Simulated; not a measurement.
# EuTiO3, PBE with spin-orbit coupling: a self-consistent calculation at fixed positions

Program: an electronic-structure code (development build), plane waves with its own PAW datasets. The cell is a known structure type with other elements put in, at an estimated volume. It was generated, and needn't be a real material.

## Input

Lengths are in Å, energies in eV and positions fractional. Keys for the starting density, mixing and convergence are left out.

```yaml
crystal:
  lattice:
    - [3.974244, 0.0, 0.0]
    - [0.0, 3.974244, 0.0]
    - [0.0, 0.0, 3.974244]
  atoms:
    - { symbol: Eu, position: [0.5, 0.5, 0.5], spin: 7, spin_axis: [0.32389, -0.42243, 0.84655] }
    - { symbol: Ti, position: [0.0, 0.0, 0.0], spin: 1, spin_axis: [0.32389, -0.42243, 0.84655] }
    - { symbol: O, position: [0.5, 0.0, 0.0] }
    - { symbol: O, position: [0.0, 0.5, 0.0] }
    - { symbol: O, position: [0.0, 0.0, 0.5] }
kpoints:
  mp_grid: { grid: [5, 5, 5], shift: [0.5, 0.5, 0.5] }
magnetization:
  noncollinear: true
  spin_orbit: true
scf:
  occupations: { method: fermi_dirac }
hamiltonian:
  pseudopotentials: { kind: paw_fr }
  xc: pbe
basis:
  ecutwfc: 420
```

## Result

- Free energy: -12986.0889 eV per cell, -2597.2178 eV per atom (its zero depends on the PAW datasets)
- Energy extrapolated to zero smearing: -12986.0315 eV per cell
- Valence electrons: 47
- k-points at the start of the run: 63
- Spin: spinor wavefunctions
- Total spin moment of the cell: about (-0.2, -0.1, 6.8) μB

Electrons near each atom are the smooth valence density's integral over a sphere (radii in Å: Eu 1.40, Ti 1.40, O 0.95). The spheres may overlap, only waves up to 11 Å⁻¹ are summed, and the values aren't ionic charges. The spin moments are the program's own, under a smooth weight round each atom that overlaps its neighbours', so an atom can show some of a neighbour's spin and they needn't add up to the total.

| Atom | Electrons | Spin moment (x, y, z), μB |
|---|---|---|
| Eu 1 | 14.68 | -0.15, -0.10, 6.29 |
| Ti 2 | 11.83 | 0.00, 0.00, 0.09 |
| O 3 | 5.70 | 0.00, 0.00, 0.01 |
| O 4 | 5.70 | 0.00, 0.00, 0.01 |
| O 5 | 5.71 | 0.00, 0.00, 0.01 |

Long-wave Fourier components of the smooth valence density, as its integral over the cell times exp(-iG·r), in electrons:

| h k l | d, Å | Re | Im |
|---|---|---|---|
| 0 0 1 | 3.974 | 1.92 | 0.00 |
| 0 1 0 | 3.974 | 1.92 | 0.00 |
| 1 0 0 | 3.974 | 1.92 | 0.00 |
| 0 1 1 | 2.810 | 11.7 | 0.00 |
| 0 1 -1 | 2.810 | 11.7 | 0.00 |
| 1 0 1 | 2.810 | 11.7 | 0.00 |
| 1 0 -1 | 2.810 | 11.7 | 0.00 |
| 1 1 0 | 2.810 | 11.7 | 0.00 |
| 1 -1 0 | 2.810 | 11.7 | 0.00 |
| 1 1 1 | 2.295 | -12.5 | 0.00 |
| 1 1 -1 | 2.295 | -12.5 | 0.00 |
| 1 -1 1 | 2.295 | -12.5 | 0.00 |
| 1 -1 -1 | 2.295 | -12.5 | 0.00 |
| 0 0 2 | 1.987 | 19.7 | 0.00 |

This state isn't known to be the ground state.
